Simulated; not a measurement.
# Yb2V2O8, a composed functional: a self-consistent calculation at fixed positions

Program: an electronic-structure code (development build), plane waves with its own PAW datasets. The cell is a known structure type with other elements put in, at an estimated volume. It was generated, and needn't be a real material.

## Input

Lengths are in Å, energies in eV and positions fractional. Keys for the starting density, mixing and convergence are left out.

```yaml
crystal:
  lattice:
    - [-3.50822123, 3.50822123, 3.0987647]
    - [3.50822123, -3.50822123, 3.0987647]
    - [3.50822123, 3.50822123, -3.0987647]
  atoms:
    - { symbol: Yb, position: [0.875, 0.125, 0.75] }
    - { symbol: Yb, position: [0.125, 0.875, 0.25] }
    - { symbol: V, position: [0.625, 0.375, 0.25] }
    - { symbol: V, position: [0.375, 0.625, 0.75] }
    - { symbol: O, position: [0.6353, 0.2001, 0.4352] }
    - { symbol: O, position: [0.2001, 0.2649, 0.5648] }
    - { symbol: O, position: [0.2649, 0.2001, 0.0648] }
    - { symbol: O, position: [0.2001, 0.6353, 0.9352] }
    - { symbol: O, position: [0.3647, 0.7999, 0.5648] }
    - { symbol: O, position: [0.7999, 0.3647, 0.0648] }
    - { symbol: O, position: [0.7351, 0.7999, 0.9352] }
    - { symbol: O, position: [0.7999, 0.7351, 0.4352] }
kpoints:
  mp_grid: { grid: [4, 4, 4], shift: [0.0, 0.0, 0.0] }
magnetization:
  spin_polarized: false
scf:
  occupations: { method: gaussian, width: 0.0326 }
  lower_state_search: "off"
hamiltonian:
  pseudopotentials: { kind: paw }
  xc:
    exchange: { pbe: { weight: 1.0, kappa: 0.74, mu: 0.1705 } }
    correlation: lda
basis:
  ecutwfc: 420
```

## Result

- Free energy: -38042.4041 eV per cell, -3170.2003 eV per atom (its zero depends on the PAW datasets)
- Energy extrapolated to zero smearing: -38042.3870 eV per cell
- Valence electrons: 122
- k-points at the start of the run: 13
- Spin: not polarised

Electrons near each atom are the smooth valence density's integral over a sphere (radii in Å: Yb 1.40, V 1.40, O 0.95). The spheres may overlap, only waves up to 11 Å⁻¹ are summed, and the values aren't ionic charges.

| Atom | Electrons |
|---|---|
| Yb 1 | 22.08 |
| Yb 2 | 22.08 |
| V 3 | 15.13 |
| V 4 | 15.13 |
| O 5 | 5.78 |
| O 6 | 5.78 |
| O 7 | 5.78 |
| O 8 | 5.78 |
| O 9 | 5.78 |
| O 10 | 5.78 |
| O 11 | 5.78 |
| O 12 | 5.78 |

Long-wave Fourier components of the smooth valence density, as its integral over the cell times exp(-iG·r), in electrons:

| h k l | d, Å | Re | Im |
|---|---|---|---|
| 0 1 0 | 4.645 | 12.0 | 0.00 |
| 0 1 -1 | 4.645 | -12.0 | 0.00 |
| 1 0 0 | 4.645 | 12.0 | 0.00 |
| 1 0 -1 | 4.645 | 12.0 | 0.00 |
| 1 -1 1 | 3.508 | -59.6 | 0.00 |
| 1 -1 -1 | 3.508 | 59.6 | 0.00 |
| 0 1 1 | 2.800 | 0.97 | 0.00 |
| 0 1 -2 | 2.800 | -0.97 | 0.00 |
| 1 0 1 | 2.800 | -0.97 | 0.00 |
| 1 0 -2 | 2.800 | -0.97 | 0.00 |
| 1 -2 0 | 2.800 | -0.97 | 0.00 |
| 1 -2 1 | 2.800 | -0.97 | 0.00 |
| 2 -1 0 | 2.800 | -0.97 | 0.00 |
| 2 -1 -1 | 2.800 | 0.97 | 0.00 |

This state isn't known to be the ground state.
